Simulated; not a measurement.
# GeS, PBE: a self-consistent calculation at fixed positions

Program: an electronic-structure code (development build), plane waves with its own PAW datasets. The cell is a known structure type with other elements put in, at an estimated volume, with no exact symmetry. It was generated, and needn't be a real material.

## Input

Lengths are in Å, energies in eV and positions fractional. Keys for the starting density, mixing and convergence are left out.

```yaml
crystal:
  lattice:
    - [-0.03638794, 2.68593215, 2.50316466]
    - [2.77627507, -0.11098842, 2.57776514]
    - [2.72544611, 2.70970367, -0.06015946]
  atoms:
    - { symbol: Ge, position: [0.965383, 0.047037, 0.011335], spin: 0.5 }
    - { symbol: S, position: [0.479702, 0.480327, 0.4804], spin: 0.5 }
kpoints:
  mp_grid: { grid: [6, 6, 6], shift: [0.5, 0.5, 0.5] }
magnetization:
  spin_polarized: true
scf:
  occupations: { method: fermi_dirac, width: 0.0619 }
hamiltonian:
  pseudopotentials: { kind: paw }
  xc: pbe
basis:
  ecutwfc: 420
total_charge: -1.0
```

## Result

- Free energy: -5187.3646 eV per cell, -2593.6823 eV per atom (its zero depends on the PAW datasets)
- Energy extrapolated to zero smearing: -5187.3561 eV per cell
- Valence electrons: 21
- k-points at the start of the run: 108
- Spin: collinear, with every site's spin moment under 0.01 μB

Electrons near each atom are the smooth valence density's integral over a sphere (radii in Å: Ge 1.40, S 1.32). The spheres may overlap, only waves up to 11 Å⁻¹ are summed, and the values aren't ionic charges.

| Atom | Electrons |
|---|---|
| Ge 1 | 13.10 |
| S 2 | 5.55 |

Long-wave Fourier components of the smooth valence density, as its integral over the cell times exp(-iG·r), in electrons:

| h k l | d, Å | Re | Im |
|---|---|---|---|
| 0 1 0 | 3.200 | 6.69 | -3.24 |
| 0 0 1 | 3.125 | 7.06 | -1.04 |
| 1 0 0 | 3.080 | 6.84 | 1.76 |
| 1 1 1 | 3.030 | 7.11 | -2.38 |
| 0 1 1 | 2.768 | 10.8 | -2.71 |
| 1 0 1 | 2.750 | 11.2 | 1.90 |
| 1 1 0 | 2.568 | 10.7 | -0.16 |
| 1 -1 0 | 1.982 | 7.09 | 3.54 |
| 0 1 -1 | 1.926 | 7.57 | -1.56 |
| 1 1 2 | 1.921 | 7.45 | -1.21 |
| 1 2 1 | 1.887 | 6.79 | -2.68 |
| 1 0 -1 | 1.879 | 7.23 | 1.97 |
| 2 1 1 | 1.831 | 7.17 | 0.70 |
| 1 -1 1 | 1.688 | 5.41 | 2.69 |

This state isn't known to be the ground state.
